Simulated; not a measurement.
# As2N2H8, PBE with spin-orbit coupling: a self-consistent calculation at fixed positions

Program: an electronic-structure code (development build), plane waves with its own PAW datasets. The cell is a known structure type with other elements put in, at an estimated volume. It was generated, and needn't be a real material.

## Input

Lengths are in Å, energies in eV and positions fractional. Keys for the starting density, mixing and convergence are left out.

```yaml
crystal:
  lattice:
    - [4.99937, 0.0, 0.0]
    - [0.0, 4.99937, 0.0]
    - [0.0, 0.0, 3.499559]
  atoms:
    - { symbol: As, position: [0.0, 0.5, 0.524] }
    - { symbol: As, position: [0.5, 0.0, 0.476] }
    - { symbol: "N", position: [0.0, 0.0, 0.0] }
    - { symbol: "N", position: [0.5, 0.5, 0.0] }
    - { symbol: H, position: [0.0, 0.149, 0.149] }
    - { symbol: H, position: [0.351, 0.5, 0.149] }
    - { symbol: H, position: [0.0, 0.851, 0.149] }
    - { symbol: H, position: [0.649, 0.5, 0.149] }
    - { symbol: H, position: [0.5, 0.351, 0.851] }
    - { symbol: H, position: [0.851, 0.0, 0.851] }
    - { symbol: H, position: [0.5, 0.649, 0.851] }
    - { symbol: H, position: [0.149, 0.0, 0.851] }
kpoints:
  mp_grid: { grid: [4, 4, 5], shift: [0.5, 0.5, 0.0] }
magnetization:
  noncollinear: true
  spin_orbit: true
scf:
  occupations: { method: cold, width: 0.0624 }
hamiltonian:
  pseudopotentials: { kind: paw_fr }
  xc: pbe
basis:
  ecutwfc: 420
```

## Result

- Free energy: -10601.4584 eV per cell, -883.4549 eV per atom (its zero depends on the PAW datasets)
- Energy extrapolated to zero smearing: -10601.4576 eV per cell
- Valence electrons: 48
- k-points at the start of the run: 9
- Spin: spinor wavefunctions, with every site's spin moment under 0.01 μB

Electrons near each atom are the smooth valence density's integral over a sphere (radii in Å: As 1.40, N 1.02, H 0.66). The spheres may overlap, only waves up to 11 Å⁻¹ are summed, and the values aren't ionic charges.

| Atom | Electrons |
|---|---|
| As 1 | 13.90 |
| As 2 | 13.90 |
| N 3 | 6.16 |
| N 4 | 6.16 |
| H 5 | 1.20 |
| H 6 | 1.20 |
| H 7 | 1.20 |
| H 8 | 1.20 |
| H 9 | 1.20 |
| H 10 | 1.20 |
| H 11 | 1.20 |
| H 12 | 1.20 |

Long-wave Fourier components of the smooth valence density, as its integral over the cell times exp(-iG·r), in electrons:

| h k l | d, Å | Re | Im |
|---|---|---|---|
| 1 1 0 | 3.535 | -11.6 | 0.00 |
| 1 -1 0 | 3.535 | -11.6 | 0.00 |
| 0 0 1 | 3.500 | -11.1 | 0.00 |
| 0 1 1 | 2.867 | 0.00 | -2.18 |
| 0 1 -1 | 2.867 | 0.00 | 2.18 |
| 1 0 1 | 2.867 | 0.00 | 2.18 |
| 1 0 -1 | 2.867 | 0.00 | -2.18 |
| 0 2 0 | 2.500 | 25.0 | 0.00 |
| 2 0 0 | 2.500 | 25.0 | 0.00 |
| 1 1 1 | 2.487 | 24.5 | 0.00 |
| 1 1 -1 | 2.487 | 24.5 | 0.00 |
| 1 -1 1 | 2.487 | 24.5 | 0.00 |
| 1 -1 -1 | 2.487 | 24.5 | 0.00 |
| 0 2 1 | 2.034 | -8.82 | 0.00 |

This state isn't known to be the ground state.
